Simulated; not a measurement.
# LuAl, LDA with spin-orbit coupling: a self-consistent calculation at fixed positions

Program: an electronic-structure code (development build), plane waves with its own PAW datasets. The cell is a known structure type with other elements put in, at an estimated volume. It was generated, and needn't be a real material.

## Input

Lengths are in Å, energies in eV and positions fractional. Keys for the starting density, mixing and convergence are left out.

```yaml
crystal:
  lattice:
    - [3.741444, 0.0, 0.0]
    - [0.0, 3.741444, 0.0]
    - [0.0, 0.0, 3.741444]
  atoms:
    - { symbol: Lu, position: [0.0, 0.0, 0.0] }
    - { symbol: Al, position: [0.5, 0.5, 0.5] }
kpoints:
  mp_grid: { grid: [5, 5, 5], shift: [0.0, 0.0, 0.0] }
magnetization:
  noncollinear: true
  spin_orbit: true
scf:
  occupations: { method: gaussian, width: 0.039 }
hamiltonian:
  pseudopotentials: { kind: paw_fr }
  xc: lda
basis:
  ecutwfc: 420
```

## Result

- Free energy: -15022.4313 eV per cell, -7511.2157 eV per atom (its zero depends on the PAW datasets)
- Energy extrapolated to zero smearing: -15022.4306 eV per cell
- Valence electrons: 28
- k-points at the start of the run: 10
- Spin: spinor wavefunctions, with every site's spin moment under 0.01 μB

Electrons near each atom are the smooth valence density's integral over a sphere (radii in Å: Lu 1.40, Al 1.40). The spheres may overlap, only waves up to 11 Å⁻¹ are summed, and the values aren't ionic charges.

| Atom | Electrons |
|---|---|
| Lu 1 | 22.77 |
| Al 2 | 1.88 |

Long-wave Fourier components of the smooth valence density, as the integral over the cell of the density times exp(-iG·r), in electrons:

| h k l | d, Å | Re | Im |
|---|---|---|---|
| 0 0 1 | 3.741 | 18.1 | 0.00 |
| 0 1 0 | 3.741 | 18.1 | 0.00 |
| 1 0 0 | 3.741 | 18.1 | 0.00 |
| 0 1 1 | 2.646 | 16.0 | 0.00 |
| 0 1 -1 | 2.646 | 16.0 | 0.00 |
| 1 0 1 | 2.646 | 16.0 | 0.00 |
| 1 0 -1 | 2.646 | 16.0 | 0.00 |
| 1 1 0 | 2.646 | 16.0 | 0.00 |
| 1 -1 0 | 2.646 | 16.0 | 0.00 |
| 1 1 1 | 2.160 | 13.7 | 0.00 |
| 1 1 -1 | 2.160 | 13.7 | 0.00 |
| 1 -1 1 | 2.160 | 13.7 | 0.00 |
| 1 -1 -1 | 2.160 | 13.7 | 0.00 |
| 0 0 2 | 1.871 | 11.6 | 0.00 |

This state isn't known to be the ground state.
